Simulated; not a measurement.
# KIr2P2, r2SCAN with spin-orbit coupling: a self-consistent calculation at fixed positions

Program: an electronic-structure code (development build), plane waves with its own PAW datasets. The cell is a known structure type with other elements put in, then strained and with its atoms displaced. It was generated, and needn't be a real material.

## Input

Lengths are in Å, energies in eV and positions fractional. Keys for the starting density, mixing and convergence are left out.

```yaml
crystal:
  lattice:
    - [-0.066622, 3.982718, -0.00904]
    - [3.865155, -0.066622, 0.118676]
    - [1.700872, 1.973161, -6.573766]
  atoms:
    - { symbol: K, position: [0.987498, 0.005227, 0.982247] }
    - { symbol: Ir, position: [0.77013, 0.223764, 0.484373] }
    - { symbol: Ir, position: [0.274541, 0.767903, 0.518514] }
    - { symbol: P, position: [0.388008, 0.312299, 0.278028] }
    - { symbol: P, position: [0.641262, 0.641212, 0.751377] }
kpoints:
  mp_grid: { grid: [5, 5, 3], shift: [0.0, 0.0, 0.0] }
magnetization:
  noncollinear: true
  spin_orbit: true
scf:
  occupations: { method: fermi_dirac }
hamiltonian:
  pseudopotentials: { kind: paw_fr }
  xc: r2scan
basis:
  ecutwfc: 500
```

## Result

- Free energy: -26909.2715 eV per cell, -5381.8543 eV per atom (its zero depends on the PAW datasets)
- Energy extrapolated to zero smearing: -26909.2325 eV per cell
- Valence electrons: 53
- k-points at the start of the run: 38
- Spin: spinor wavefunctions, with every site's spin moment under 0.01 μB

Electrons near each atom are the smooth valence density's integral over a sphere (radii in Å: K 1.40, Ir 1.40, P 1.39). The spheres may overlap, only waves up to 11 Å⁻¹ are summed, and the values aren't ionic charges.

| Atom | Electrons |
|---|---|
| K 1 | 7.89 |
| Ir 2 | 16.07 |
| Ir 3 | 16.08 |
| P 4 | 4.77 |
| P 5 | 4.52 |

Long-wave Fourier components of the smooth valence density, as its integral over the cell times exp(-iG·r), in electrons:

| h k l | d, Å | Re | Im |
|---|---|---|---|
| 0 0 1 | 6.619 | -23.1 | 1.19 |
| 1 0 1 | 3.816 | 5.45 | 1.35 |
| 1 0 0 | 3.809 | 2.02 | 0.87 |
| 0 1 0 | 3.766 | 6.70 | -0.49 |
| 0 1 1 | 3.645 | -3.91 | 0.15 |
| 0 0 2 | 3.310 | 22.3 | 1.62 |
| 0 1 -1 | 2.996 | 7.30 | -0.03 |
| 1 0 2 | 2.960 | 2.85 | 1.45 |
| 1 0 -1 | 2.951 | 5.63 | 0.09 |
| 0 1 2 | 2.821 | 13.0 | 0.87 |
| 1 -1 0 | 2.818 | -10.7 | 2.88 |
| 1 1 1 | 2.725 | -9.91 | 2.75 |
| 1 -1 1 | 2.638 | 20.6 | -1.78 |
| 1 1 0 | 2.557 | 20.0 | -1.71 |

This state isn't known to be the ground state.
